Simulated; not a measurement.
# CeC2, PBE: a self-consistent calculation at fixed positions

Program: an electronic-structure code (development build), plane waves with its own PAW datasets. The cell is a known structure type with other elements put in, then strained and with its atoms displaced. It was generated, and needn't be a real material.

## Input

Lengths are in Å, energies in eV and positions fractional. Keys for the starting density, mixing and convergence are left out.

```yaml
crystal:
  lattice:
    - [0.019371, 3.696328, 0.004999]
    - [3.660233, 0.019371, 0.069745]
    - [1.780941, 1.853631, -3.200549]
  atoms:
    - { symbol: Ce, position: [0.999552, 0.004096, 0.996634] }
    - { symbol: C, position: [0.396667, 0.399334, 0.211409] }
    - { symbol: C, position: [0.592978, 0.603667, 0.789005] }
kpoints:
  mp_grid: { grid: [6, 6, 6], shift: [0.5, 0.5, 0.0] }
magnetization:
  spin_polarized: false
scf:
  occupations: { method: fermi_dirac }
  lower_state_search: "off"
hamiltonian:
  pseudopotentials: { kind: paw }
  xc: pbe
basis:
  ecutwfc: 420
```

## Result

- Free energy: -7077.8791 eV per cell, -2359.2930 eV per atom (its zero depends on the PAW datasets)
- Energy extrapolated to zero smearing: -7077.8131 eV per cell
- Valence electrons: 20
- k-points at the start of the run: 108
- Spin: not polarised

Electrons near each atom are the smooth valence density's integral over a sphere (radii in Å: Ce 1.40, C 1.06). The spheres may overlap, only waves up to 11 Å⁻¹ are summed, and the values aren't ionic charges.

| Atom | Electrons |
|---|---|
| Ce 1 | 9.37 |
| C 2 | 4.09 |
| C 3 | 4.09 |

Long-wave Fourier components of the smooth valence density, as its integral over the cell times exp(-iG·r), in electrons:

| h k l | d, Å | Re | Im |
|---|---|---|---|
| 0 1 0 | 3.237 | 1.09 | -0.10 |
| 0 0 1 | 3.236 | 6.13 | 0.11 |
| 1 0 0 | 3.213 | 0.98 | -0.12 |
| 1 0 1 | 3.206 | 1.28 | 0.00 |
| 0 1 1 | 3.135 | 1.10 | 0.02 |
| 1 1 1 | 2.614 | 7.54 | 0.08 |
| 1 -1 0 | 2.587 | 7.38 | 0.27 |
| 1 1 0 | 2.062 | 2.48 | -0.02 |
| 1 -1 1 | 2.045 | 2.17 | 0.10 |
| 1 1 2 | 2.006 | 1.94 | 0.04 |
| 1 -1 -1 | 1.997 | 2.13 | 0.04 |
| 0 1 -1 | 1.889 | 1.87 | -0.06 |
| 1 0 -1 | 1.865 | 1.70 | 0.01 |
| 1 0 2 | 1.861 | 1.84 | 0.07 |

This state isn't known to be the ground state.
